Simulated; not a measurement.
# PdI2Tb2ClBr3, PBE: a self-consistent calculation at fixed positions

Program: an electronic-structure code (development build), plane waves with its own PAW datasets. The cell is a crystal's, with a point defect. It was generated, and needn't be a real material.

## Input

Lengths are in Å, energies in eV and positions fractional. Keys for the starting density, mixing and convergence are left out.

```yaml
crystal:
  lattice:
    - [-3.849732, 3.8987, 4.267468]
    - [3.752476, -3.856941, 4.137569]
    - [3.887444, 3.894654, -4.228448]
  atoms:
    - { symbol: Pd, position: [0.032816, 0.018856, 0.05547] }
    - { symbol: I, position: [0.319224, 0.341143, 0.958921] }
    - { symbol: I, position: [0.651028, 0.676617, 0.96599] }
    - { symbol: Tb, position: [0.75652, 0.231799, 0.487447] }
    - { symbol: Tb, position: [0.266364, 0.728057, 0.461126] }
    - { symbol: Cl, position: [0.218786, 0.187829, 0.396151] }
    - { symbol: Br, position: [0.167089, 0.788366, 0.965872] }
    - { symbol: Br, position: [0.815547, 0.81065, 0.623836] }
    - { symbol: Br, position: [0.822201, 0.247649, 0.003828] }
kpoints:
  mp_grid: { grid: [3, 3, 4], shift: [0.0, 0.0, 0.5] }
magnetization:
  spin_polarized: false
scf:
  occupations: { method: fermi_dirac }
  lower_state_search: "off"
hamiltonian:
  pseudopotentials: { kind: paw }
  xc: pbe
basis:
  ecutwfc: 420
```

## Result

- Free energy: -51306.5092 eV per cell, -5700.7232 eV per atom (its zero depends on the PAW datasets)
- Energy extrapolated to zero smearing: -51305.5592 eV per cell
- Valence electrons: 118
- k-points at the start of the run: 18
- Spin: not polarised

Electrons near each atom are the smooth valence density's integral over a sphere (radii in Å: Pd 1.40, I 1.40, Tb 1.40, Cl 1.28, Br 1.40). The spheres may overlap, only waves up to 11 Å⁻¹ are summed, and the values aren't ionic charges.

| Atom | Electrons |
|---|---|
| Pd 1 | 18.68 |
| I 2 | 15.16 |
| I 3 | 15.19 |
| Tb 4 | 16.76 |
| Tb 5 | 16.76 |
| Cl 6 | 6.92 |
| Br 7 | 6.73 |
| Br 8 | 6.24 |
| Br 9 | 6.20 |

Long-wave Fourier components of the smooth valence density, as its integral over the cell times exp(-iG·r), in electrons:

| h k l | d, Å | Re | Im |
|---|---|---|---|
| 1 0 0 | 5.743 | 8.34 | -5.01 |
| 1 0 -1 | 5.719 | 12.6 | 3.35 |
| 0 1 -1 | 5.685 | 5.00 | 7.88 |
| 0 1 0 | 5.587 | 6.52 | -1.53 |
| 0 0 1 | 5.482 | 13.7 | -2.39 |
| 1 -1 0 | 5.428 | 15.1 | 6.58 |
| 1 1 -1 | 4.202 | -8.18 | 3.90 |
| 1 -1 1 | 3.896 | 49.4 | 1.82 |
| 1 -1 -1 | 3.819 | 49.2 | -7.79 |
| 2 0 -1 | 3.361 | 28.7 | -8.92 |
| 1 1 -2 | 3.351 | 27.2 | 0.85 |
| 1 1 0 | 3.319 | 26.3 | -3.42 |
| 0 2 -1 | 3.285 | 28.2 | 9.90 |
| 0 1 -2 | 3.221 | 0.33 | 9.83 |

This state isn't known to be the ground state.
